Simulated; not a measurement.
# BSe, r2SCAN with spin-orbit coupling: a self-consistent calculation at fixed positions

Program: an electronic-structure code (development build), plane waves with its own PAW datasets. The cell is a known structure type with other elements put in, then strained and with its atoms displaced. It was generated, and needn't be a real material.

## Input

Lengths are in Å, energies in eV and positions fractional. Keys for the starting density, mixing and convergence are left out.

```yaml
crystal:
  lattice:
    - [0.132786, 2.494429, 2.432419]
    - [2.648123, 0.084173, 2.481032]
    - [2.731765, 2.626682, 0.000532]
  atoms:
    - { symbol: B, position: [0.068461, 0.970587, 0.964885] }
    - { symbol: Se, position: [0.551659, 0.524166, 0.466963] }
kpoints:
  mp_grid: { grid: [6, 6, 6], shift: [0.5, 0.0, 0.0] }
magnetization:
  noncollinear: true
  spin_orbit: true
scf:
  occupations: { method: methfessel_paxton, width: 0.0243 }
hamiltonian:
  pseudopotentials: { kind: paw_fr }
  xc: r2scan
basis:
  ecutwfc: 500
```

## Result

- Free energy: -5629.1283 eV per cell, -2814.5641 eV per atom (its zero depends on the PAW datasets)
- Energy extrapolated to zero smearing: -5629.1282 eV per cell
- Valence electrons: 19
- k-points at the start of the run: 108
- Spin: spinor wavefunctions, with every site's spin moment under 0.01 μB

Electrons near each atom are the smooth valence density's integral over a sphere (radii in Å: B 1.15, Se 1.40). The spheres may overlap, only waves up to 11 Å⁻¹ are summed, and the values aren't ionic charges.

| Atom | Electrons |
|---|---|
| B 1 | 2.20 |
| Se 2 | 14.92 |

Long-wave Fourier components of the smooth valence density, as its integral over the cell times exp(-iG·r), in electrons:

| h k l | d, Å | Re | Im |
|---|---|---|---|
| 0 0 1 | 3.000 | -9.43 | -1.97 |
| 1 1 1 | 2.998 | -9.23 | 2.85 |
| 0 1 0 | 2.877 | -9.30 | 1.80 |
| 1 0 0 | 2.803 | -8.83 | 2.86 |
| 0 1 1 | 2.616 | 10.6 | 0.90 |
| 1 0 1 | 2.511 | 10.3 | -1.28 |
| 1 1 0 | 2.456 | 9.08 | -4.49 |
| 1 1 2 | 1.893 | 7.59 | -0.40 |
| 1 2 1 | 1.809 | 6.58 | -2.82 |
| 0 1 -1 | 1.774 | 6.57 | -2.40 |
| 1 0 -1 | 1.772 | 6.03 | -3.56 |
| 1 -1 0 | 1.740 | 6.72 | -1.25 |
| 2 1 1 | 1.738 | 5.67 | -3.79 |
| 1 2 2 | 1.607 | -5.89 | 1.27 |

This state isn't known to be the ground state.
